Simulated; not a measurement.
# C2H4Cl2F2, PBE: a self-consistent calculation at fixed positions

Program: an electronic-structure code (development build), plane waves with its own PAW datasets. The cell is strained, with displaced atoms. It was generated, and needn't be a real material.

## Input

Lengths are in Å, energies in eV and positions fractional. Keys for the starting density, mixing and convergence are left out.

```yaml
crystal:
  lattice:
    - [6.872776, 0.115548, -0.019849]
    - [0.070817, 4.106687, -0.019486]
    - [-1.606885, -0.049187, 4.777765]
  atoms:
    - { symbol: C, position: [0.211526, 0.835623, 0.361352] }
    - { symbol: C, position: [0.787381, 0.354194, 0.656468] }
    - { symbol: H, position: [0.166751, 0.627362, 0.31984] }
    - { symbol: H, position: [0.852918, 0.120823, 0.695147] }
    - { symbol: H, position: [0.25544, 0.90215, 0.557466] }
    - { symbol: H, position: [0.739147, 0.397934, 0.43751] }
    - { symbol: Cl, position: [0.37661, 0.997576, 0.202114] }
    - { symbol: Cl, position: [0.626002, 0.498757, 0.825361] }
    - { symbol: F, position: [0.015224, 0.029726, 0.267765] }
    - { symbol: F, position: [0.991966, 0.507864, 0.740495] }
kpoints:
  mp_grid: { grid: [3, 5, 4], shift: [0.5, 0.5, 0.0] }
magnetization:
  spin_polarized: false
scf:
  occupations: { method: methfessel_paxton, width: 0.1156 }
  lower_state_search: "off"
hamiltonian:
  pseudopotentials: { kind: paw }
  xc: pbe
basis:
  ecutwfc: 420
```

## Result

- Free energy: -4339.8247 eV per cell, -433.9825 eV per atom (its zero depends on the PAW datasets)
- Energy extrapolated to zero smearing: -4339.8247 eV per cell
- Valence electrons: 40
- k-points at the start of the run: 31
- Spin: not polarised

Electrons near each atom are the smooth valence density's integral over a sphere (radii in Å: C 1.06, H 0.66, Cl 1.28, F 0.96). The spheres may overlap, only waves up to 11 Å⁻¹ are summed, and the values aren't ionic charges.

| Atom | Electrons |
|---|---|
| C 1 | 4.79 |
| C 2 | 4.63 |
| H 3 | 1.13 |
| H 4 | 0.94 |
| H 5 | 1.05 |
| H 6 | 0.92 |
| Cl 7 | 6.38 |
| Cl 8 | 6.43 |
| F 9 | 6.73 |
| F 10 | 6.73 |

Long-wave Fourier components of the smooth valence density, as its integral over the cell times exp(-iG·r), in electrons:

| h k l | d, Å | Re | Im |
|---|---|---|---|
| 1 0 0 | 6.506 | 7.33 | -0.29 |
| 0 0 1 | 4.773 | -3.00 | -0.11 |
| 1 0 -1 | 4.621 | 8.11 | 0.52 |
| 0 1 0 | 4.105 | -0.31 | -0.60 |
| 1 1 0 | 3.518 | 5.63 | -10.5 |
| 1 -1 0 | 3.427 | -5.81 | -8.70 |
| 1 0 1 | 3.367 | -14.3 | 1.17 |
| 2 0 0 | 3.253 | 4.97 | -0.53 |
| 2 0 -1 | 3.210 | 0.41 | -0.33 |
| 0 1 -1 | 3.127 | -3.25 | 18.2 |
| 1 1 -1 | 3.115 | -2.90 | 6.40 |
| 0 1 1 | 3.098 | 1.62 | -18.4 |
| 1 -1 -1 | 3.024 | 3.27 | 6.51 |
| 1 1 1 | 2.614 | -3.11 | -5.67 |

This state isn't known to be the ground state.
